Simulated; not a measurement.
# V2Rh4Sn2, a composed functional: a self-consistent calculation at fixed positions

Program: an electronic-structure code (development build), plane waves with its own PAW datasets. The cell is strained, with displaced atoms. It was generated, and needn't be a real material.

## Input

Lengths are in Å, energies in eV and positions fractional. Keys for the starting density, mixing and convergence are left out.

```yaml
crystal:
  lattice:
    - [-3.117059, 0.025082, 3.06987]
    - [3.095719, -0.009298, 3.048529]
    - [-0.03438, 6.231396, 0.015783]
  atoms:
    - { symbol: V, position: [0.039829, 0.053503, 0.522819] }
    - { symbol: V, position: [0.44871, 0.482133, 0.037042] }
    - { symbol: Rh, position: [0.953229, 0.530096, 0.291128] }
    - { symbol: Rh, position: [0.543612, 0.976017, 0.725207] }
    - { symbol: Rh, position: [0.049006, 0.480485, 0.79257] }
    - { symbol: Rh, position: [0.548748, 0.054995, 0.268525] }
    - { symbol: Sn, position: [0.016449, 0.00593, 0.002365] }
    - { symbol: Sn, position: [0.483503, 0.532604, 0.50106] }
kpoints:
  mp_grid: { grid: [4, 4, 3], shift: [0.5, 0.0, 0.5] }
magnetization:
  spin_polarized: false
scf:
  occupations: { method: fermi_dirac }
  lower_state_search: "off"
hamiltonian:
  pseudopotentials: { kind: paw }
  xc: { exchange: { b88: 0.72, slater: 0.28 }, correlation: pbesol }
basis:
  ecutwfc: 420
```

## Result

- Free energy: -43282.2936 eV per cell, -5410.2867 eV per atom (its zero depends on the PAW datasets)
- Energy extrapolated to zero smearing: -43282.1445 eV per cell
- Valence electrons: 122
- k-points at the start of the run: 24
- Spin: not polarised

Electrons near each atom are the smooth valence density's integral over a sphere (radii in Å: V 1.40, Rh 1.40, Sn 1.40). The spheres may overlap, only waves up to 11 Å⁻¹ are summed, and the values aren't ionic charges.

| Atom | Electrons |
|---|---|
| V 1 | 12.41 |
| V 2 | 12.41 |
| Rh 3 | 16.60 |
| Rh 4 | 16.56 |
| Rh 5 | 16.63 |
| Rh 6 | 16.61 |
| Sn 7 | 12.67 |
| Sn 8 | 12.90 |

Long-wave Fourier components of the smooth valence density, as its integral over the cell times exp(-iG·r), in electrons:

| h k l | d, Å | Re | Im |
|---|---|---|---|
| 0 0 1 | 6.231 | -4.19 | -1.24 |
| 1 0 0 | 4.374 | 0.12 | -0.42 |
| 0 1 0 | 4.344 | -0.92 | -4.48 |
| 1 0 1 | 3.599 | 11.4 | -0.45 |
| 0 1 -1 | 3.571 | -0.51 | -4.66 |
| 1 0 -1 | 3.561 | -2.75 | -6.41 |
| 0 1 1 | 3.557 | -4.71 | 2.63 |
| 0 0 2 | 3.115 | -7.76 | 3.64 |
| 1 -1 0 | 3.106 | -7.66 | 8.19 |
| 1 1 0 | 3.059 | -9.96 | 5.73 |
| 1 -1 1 | 2.792 | -10.4 | -0.16 |
| 1 -1 -1 | 2.768 | 15.3 | -0.20 |
| 1 1 1 | 2.752 | 6.21 | 4.52 |
| 1 1 -1 | 2.741 | -0.59 | 9.58 |

This state isn't known to be the ground state.
